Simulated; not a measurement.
# YbAg, PBE +U: a self-consistent calculation at fixed positions

Program: an electronic-structure code (development build), plane waves with its own PAW datasets. The cell is a known structure type with other elements put in, at an estimated volume. It was generated, and needn't be a real material.

## Input

Lengths are in Å, energies in eV and positions fractional. Keys for the starting density, mixing and convergence are left out.

```yaml
crystal:
  lattice:
    - [3.472847, 0.0, 0.0]
    - [0.0, 3.472847, 0.0]
    - [0.0, 0.0, 3.472847]
  atoms:
    - { symbol: Yb, position: [0.5, 0.5, 0.5] }
    - { symbol: Ag, position: [0.0, 0.0, 0.0] }
kpoints:
  mp_grid: { grid: [5, 5, 5], shift: [0.5, 0.5, 0.5] }
magnetization:
  spin_polarized: false
scf:
  occupations: { method: gaussian, width: 0.0596 }
hamiltonian:
  pseudopotentials: { kind: paw }
  xc: pbe
  hubbard:
    projectors: all-electron-ortho-atomic
    sites: [{ species: Yb, l: f, u: 6.52, j: 0.72 }]
basis:
  ecutwfc: 420
```

## Result

- Free energy: -21385.7149 eV per cell, -10692.8574 eV per atom (its zero depends on the PAW datasets)
- Energy extrapolated to zero smearing: -21385.7145 eV per cell
- Valence electrons: 43
- k-points at the start of the run: 10
- Spin: not polarised

Electrons near each atom are the smooth valence density's integral over a sphere (radii in Å: Yb 1.40, Ag 1.40). The spheres may overlap, only waves up to 11 Å⁻¹ are summed, and the values aren't ionic charges.

| Atom | Electrons |
|---|---|
| Yb 1 | 22.24 |
| Ag 2 | 18.19 |

Eigenvalues of the Hubbard occupation matrices (for one spin):

- Yb 1 4f: 0.99 0.99 0.99 1.00 1.00 1.00 1.00

Long-wave Fourier components of the smooth valence density, as its integral over the cell times exp(-iG·r), in electrons:

| h k l | d, Å | Re | Im |
|---|---|---|---|
| 0 0 1 | 3.473 | -3.97 | 0.00 |
| 0 1 0 | 3.473 | -3.97 | 0.00 |
| 1 0 0 | 3.473 | -3.97 | 0.00 |
| 0 1 1 | 2.456 | 25.0 | 0.00 |
| 0 1 -1 | 2.456 | 25.0 | 0.00 |
| 1 0 1 | 2.456 | 25.0 | 0.00 |
| 1 0 -1 | 2.456 | 25.0 | 0.00 |
| 1 1 0 | 2.456 | 25.0 | 0.00 |
| 1 -1 0 | 2.456 | 25.0 | 0.00 |
| 1 1 1 | 2.005 | -3.78 | 0.00 |
| 1 1 -1 | 2.005 | -3.78 | 0.00 |
| 1 -1 1 | 2.005 | -3.78 | 0.00 |
| 1 -1 -1 | 2.005 | -3.78 | 0.00 |
| 0 0 2 | 1.736 | 16.8 | 0.00 |

This state isn't known to be the ground state.
